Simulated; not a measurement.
# Ba2NiWO6, PBE: a self-consistent calculation at fixed positions

Program: an electronic-structure code (development build), plane waves with its own PAW datasets. The cell is a known structure type with other elements put in, at an estimated volume. It was generated, and needn't be a real material.

## Input

Lengths are in Å, energies in eV and positions fractional. Keys for the starting density, mixing and convergence are left out.

```yaml
crystal:
  lattice:
    - [0.0, 4.030617, 4.030617]
    - [4.030617, 0.0, 4.030617]
    - [4.030617, 4.030617, 0.0]
  atoms:
    - { symbol: Ba, position: [0.25, 0.25, 0.25] }
    - { symbol: Ba, position: [0.75, 0.75, 0.75] }
    - { symbol: Ni, position: [0.0, 0.0, 0.0] }
    - { symbol: W, position: [0.5, 0.5, 0.5] }
    - { symbol: O, position: [0.7395, 0.2605, 0.2605] }
    - { symbol: O, position: [0.2605, 0.7395, 0.2605] }
    - { symbol: O, position: [0.2605, 0.7395, 0.7395] }
    - { symbol: O, position: [0.7395, 0.2605, 0.7395] }
    - { symbol: O, position: [0.2605, 0.2605, 0.7395] }
    - { symbol: O, position: [0.7395, 0.7395, 0.2605] }
kpoints:
  mp_grid: { grid: [4, 4, 4], shift: [0.0, 0.0, 0.0] }
magnetization:
  spin_polarized: false
scf:
  occupations: { method: fermi_dirac }
  lower_state_search: "off"
hamiltonian:
  pseudopotentials: { kind: paw }
  xc: pbe
basis:
  ecutwfc: 420
```

## Result

- Free energy: -31535.6410 eV per cell, -3153.5641 eV per atom (its zero depends on the PAW datasets)
- Energy extrapolated to zero smearing: -31535.5498 eV per cell
- Valence electrons: 88
- k-points at the start of the run: 8
- Spin: not polarised

Electrons near each atom are the smooth valence density's integral over a sphere (radii in Å: Ba 1.40, Ni 1.38, W 1.40, O 0.95). The spheres may overlap, only waves up to 11 Å⁻¹ are summed, and the values aren't ionic charges.

| Atom | Electrons |
|---|---|
| Ba 1 | 7.39 |
| Ba 2 | 7.39 |
| Ni 3 | 17.53 |
| W 4 | 13.46 |
| O 5 | 5.73 |
| O 6 | 5.73 |
| O 7 | 5.73 |
| O 8 | 5.73 |
| O 9 | 5.73 |
| O 10 | 5.73 |

Long-wave Fourier components of the smooth valence density, as its integral over the cell times exp(-iG·r), in electrons:

| h k l | d, Å | Re | Im |
|---|---|---|---|
| 0 0 1 | 4.654 | 3.40 | 0.00 |
| 0 1 0 | 4.654 | 3.40 | 0.00 |
| 1 0 0 | 4.654 | 3.40 | 0.00 |
| 1 1 1 | 4.654 | 3.40 | 0.00 |
| 0 1 1 | 4.031 | 24.2 | 0.00 |
| 1 0 1 | 4.031 | 24.2 | 0.00 |
| 1 1 0 | 4.031 | 24.2 | 0.00 |
| 0 1 -1 | 2.850 | 17.5 | 0.00 |
| 1 0 -1 | 2.850 | 17.5 | 0.00 |
| 1 1 2 | 2.850 | 17.5 | 0.00 |
| 1 2 1 | 2.850 | 17.5 | 0.00 |
| 1 -1 0 | 2.850 | 17.5 | 0.00 |
| 2 1 1 | 2.850 | 17.5 | 0.00 |
| 0 1 2 | 2.431 | 7.13 | 0.00 |

This state isn't known to be the ground state.
